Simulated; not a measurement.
# NiGe4O9, a composed functional: a self-consistent calculation at fixed positions

Program: an electronic-structure code (development build), plane waves with its own PAW datasets. The cell is a known structure type with other elements put in, at an estimated volume. It was generated, and needn't be a real material.

## Input

Lengths are in Å, energies in eV and positions fractional. Keys for the starting density, mixing and convergence are left out.

```yaml
crystal:
  lattice:
    - [3.48405955, 5.44241593, 0.0]
    - [3.48405955, -5.44241593, 0.0]
    - [5.11040411, 0.0, -3.99556218]
  atoms:
    - { symbol: Ni, position: [0.0, 0.0, 0.0] }
    - { symbol: Ge, position: [0.3079, 0.6921, 0.0] }
    - { symbol: O, position: [0.865, 0.721, 0.512] }
    - { symbol: O, position: [0.279, 0.135, 0.488] }
    - { symbol: Ge, position: [0.6109, 0.1937, 0.3129] }
    - { symbol: Ge, position: [0.8063, 0.3891, 0.6871] }
    - { symbol: O, position: [0.755, 0.245, 0.0] }
    - { symbol: Ge, position: [0.9873, 0.0127, 0.5] }
    - { symbol: O, position: [0.144, 0.298, 0.157] }
    - { symbol: O, position: [0.702, 0.856, 0.843] }
    - { symbol: O, position: [0.446, 0.084, 0.846] }
    - { symbol: O, position: [0.916, 0.554, 0.154] }
    - { symbol: O, position: [0.488, 0.854, 0.644] }
    - { symbol: O, position: [0.146, 0.512, 0.356] }
kpoints:
  mp_grid: { grid: [5, 5, 5], shift: [0.0, 0.0, 0.5] }
magnetization:
  spin_polarized: false
scf:
  occupations: { method: fermi_dirac, width: 0.0613 }
  lower_state_search: "off"
hamiltonian:
  pseudopotentials: { kind: paw }
  xc: { exchange: rpbe, correlation: vwn5 }
basis:
  ecutwfc: 420
```

## Result

- Free energy: -28402.0239 eV per cell, -2028.7160 eV per atom (its zero depends on the PAW datasets)
- Energy extrapolated to zero smearing: -28401.9275 eV per cell
- Valence electrons: 128
- k-points at the start of the run: 39
- Spin: not polarised

Electrons near each atom are the smooth valence density's integral over a sphere (radii in Å: Ni 1.38, Ge 1.40, O 0.95). The spheres may overlap, only waves up to 11 Å⁻¹ are summed, and the values aren't ionic charges.

| Atom | Electrons |
|---|---|
| Ni 1 | 16.70 |
| Ge 2 | 17.27 |
| O 3 | 6.01 |
| O 4 | 6.01 |
| Ge 5 | 15.80 |
| Ge 6 | 15.80 |
| O 7 | 6.10 |
| Ge 8 | 17.34 |
| O 9 | 6.10 |
| O 10 | 6.10 |
| O 11 | 5.96 |
| O 12 | 5.96 |
| O 13 | 6.11 |
| O 14 | 6.11 |

Long-wave Fourier components of the smooth valence density, as its integral over the cell times exp(-iG·r), in electrons:

| h k l | d, Å | Re | Im |
|---|---|---|---|
| 0 1 1 | 5.465 | -9.97 | 15.6 |
| 1 0 1 | 5.465 | -9.97 | -15.6 |
| 1 -1 0 | 5.442 | -8.65 | -1.38 |
| 0 0 1 | 3.996 | 6.71 | 0.00 |
| 0 1 0 | 3.993 | 19.2 | -8.96 |
| 1 0 0 | 3.993 | 19.2 | 8.96 |
| 1 1 1 | 3.227 | 35.8 | 0.00 |
| 1 -1 1 | 3.221 | -3.77 | 12.3 |
| 1 -1 -1 | 3.221 | -3.77 | 12.3 |
| 1 1 2 | 3.159 | 8.43 | 0.00 |
| 1 -2 -1 | 3.146 | 10.5 | -6.09 |
| 2 -1 1 | 3.146 | 10.5 | -6.09 |
| 0 1 2 | 2.779 | 26.3 | 26.0 |
| 1 0 2 | 2.779 | 26.3 | -26.0 |

This state isn't known to be the ground state.
